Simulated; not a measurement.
# PdTb, PBE: a self-consistent calculation at fixed positions

Program: an electronic-structure code (development build), plane waves with its own PAW datasets. The cell is a known structure type with other elements put in, at an estimated volume. It was generated, and needn't be a real material.

## Input

Lengths are in Å, energies in eV and positions fractional. Keys for the starting density, mixing and convergence are left out.

```yaml
crystal:
  lattice:
    - [3.534303, 0.0, 0.0]
    - [0.0, 3.534303, 0.0]
    - [0.0, 0.0, 3.534303]
  atoms:
    - { symbol: Pd, position: [0.0, 0.0, 0.0] }
    - { symbol: Tb, position: [0.5, 0.5, 0.5] }
kpoints:
  mp_grid: { grid: [5, 5, 5], shift: [0.0, 0.0, 0.0] }
magnetization:
  spin_polarized: false
scf:
  occupations: { method: fermi_dirac }
  lower_state_search: "off"
hamiltonian:
  pseudopotentials: { kind: paw }
  xc: pbe
basis:
  ecutwfc: 420
```

## Result

- Free energy: -16913.1404 eV per cell, -8456.5702 eV per atom (its zero depends on the PAW datasets)
- Energy extrapolated to zero smearing: -16912.7166 eV per cell
- Valence electrons: 37
- k-points at the start of the run: 10
- Spin: not polarised

Electrons near each atom are the smooth valence density's integral over a sphere (radii in Å: Pd 1.40, Tb 1.40). The spheres may overlap, only waves up to 11 Å⁻¹ are summed, and the values aren't ionic charges.

| Atom | Electrons |
|---|---|
| Pd 1 | 17.26 |
| Tb 2 | 16.90 |

Long-wave Fourier components of the smooth valence density, as the integral over the cell of the density times exp(-iG·r), in electrons:

| h k l | d, Å | Re | Im |
|---|---|---|---|
| 0 0 1 | 3.534 | 0.07 | 0.00 |
| 0 1 0 | 3.534 | 0.07 | 0.00 |
| 1 0 0 | 3.534 | 0.07 | 0.00 |
| 0 1 1 | 2.499 | 19.8 | 0.00 |
| 0 1 -1 | 2.499 | 19.8 | 0.00 |
| 1 0 1 | 2.499 | 19.8 | 0.00 |
| 1 0 -1 | 2.499 | 19.8 | 0.00 |
| 1 1 0 | 2.499 | 19.8 | 0.00 |
| 1 -1 0 | 2.499 | 19.8 | 0.00 |
| 1 1 1 | 2.041 | -0.44 | 0.00 |
| 1 1 -1 | 2.041 | -0.44 | 0.00 |
| 1 -1 1 | 2.041 | -0.44 | 0.00 |
| 1 -1 -1 | 2.041 | -0.44 | 0.00 |
| 0 0 2 | 1.767 | 12.4 | 0.00 |

This state isn't known to be the ground state. Spin polarisation was switched off, and a magnetic state may lie much lower.
